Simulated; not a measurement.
# Ba2O6Bi2, LDA with spin-orbit coupling: a self-consistent calculation at fixed positions

Program: an electronic-structure code (development build), plane waves with its own PAW datasets. The cell matches entry 2106452 of the Crystallography Open Database, at 1.000 times its volume per atom.

## Input

Lengths are in Å, energies in eV and positions fractional. Keys for the starting density, mixing and convergence are left out.

```yaml
crystal:
  lattice:
    - [3.065281, 3.06222, 4.325813]
    - [3.065281, -3.06222, 4.325813]
    - [3.109066, 3.06222, -4.325813]
  atoms:
    - { symbol: Ba, position: [0.2506, 0.5085, 0.2579] }
    - { symbol: Ba, position: [0.7494, 0.4915, 0.7421] }
    - { symbol: O, position: [0.2602, 0.0698, 0.8096] }
    - { symbol: O, position: [0.7398, 0.9302, 0.1904] }
    - { symbol: Bi, position: [0.0, 0.0, 0.0] }
    - { symbol: O, position: [0.2165, 0.0063, 0.298] }
    - { symbol: O, position: [0.2917, 0.4855, 0.702] }
    - { symbol: O, position: [0.7835, 0.9937, 0.702] }
    - { symbol: O, position: [0.7083, 0.5145, 0.298] }
    - { symbol: Bi, position: [0.5, 0.0, 0.5] }
kpoints:
  mp_grid: { grid: [4, 4, 4], shift: [0.0, 0.0, 0.5] }
magnetization:
  noncollinear: true
  spin_orbit: true
scf:
  occupations: { method: fermi_dirac }
hamiltonian:
  pseudopotentials: { kind: paw_fr }
  xc: lda
total_charge: -2
basis:
  ecutwfc: 420
```

## Result

- Free energy: -39131.6561 eV per cell, -3913.1656 eV per atom (its zero depends on the PAW datasets)
- Energy extrapolated to zero smearing: -39131.6531 eV per cell
- Valence electrons: 88
- k-points at the start of the run: 64 (the crystal's symmetry wasn't imposed)
- Spin: spinor wavefunctions, with every site's spin moment under 0.01 μB

Electrons near each atom are the smooth valence density's integral over a sphere (radii in Å: Ba 1.40, O 0.95, Bi 1.40). The spheres may overlap, only waves up to 11 Å⁻¹ are summed, and the values aren't ionic charges.

| Atom | Electrons |
|---|---|
| Ba 1 | 7.44 |
| Ba 2 | 7.44 |
| O 3 | 5.68 |
| O 4 | 5.68 |
| Bi 5 | 13.13 |
| O 6 | 5.68 |
| O 7 | 5.68 |
| O 8 | 5.68 |
| O 9 | 5.68 |
| Bi 10 | 13.46 |

Long-wave Fourier components of the smooth valence density, as its integral over the cell times exp(-iG·r), in electrons:

| h k l | d, Å | Re | Im |
|---|---|---|---|
| 0 0 1 | 5.038 | -3.16 | 0.00 |
| 1 1 0 | 5.014 | -0.80 | 0.00 |
| 0 1 -1 | 4.999 | -1.28 | 0.00 |
| 1 0 0 | 4.999 | -1.28 | 0.00 |
| 0 1 0 | 4.348 | 19.7 | 0.00 |
| 1 0 1 | 4.348 | 19.7 | 0.00 |
| 1 1 -1 | 4.326 | 18.3 | 0.00 |
| 1 1 1 | 3.087 | 10.9 | 0.00 |
| 0 1 -2 | 3.072 | 14.8 | 0.00 |
| 1 0 -1 | 3.072 | 14.8 | 0.00 |
| 1 -1 1 | 3.062 | 14.0 | 0.00 |
| 1 2 -1 | 3.061 | 15.3 | 0.00 |
| 2 1 0 | 3.061 | 15.3 | 0.00 |
| 0 1 1 | 2.630 | 6.95 | 0.00 |

This state isn't known to be the ground state.
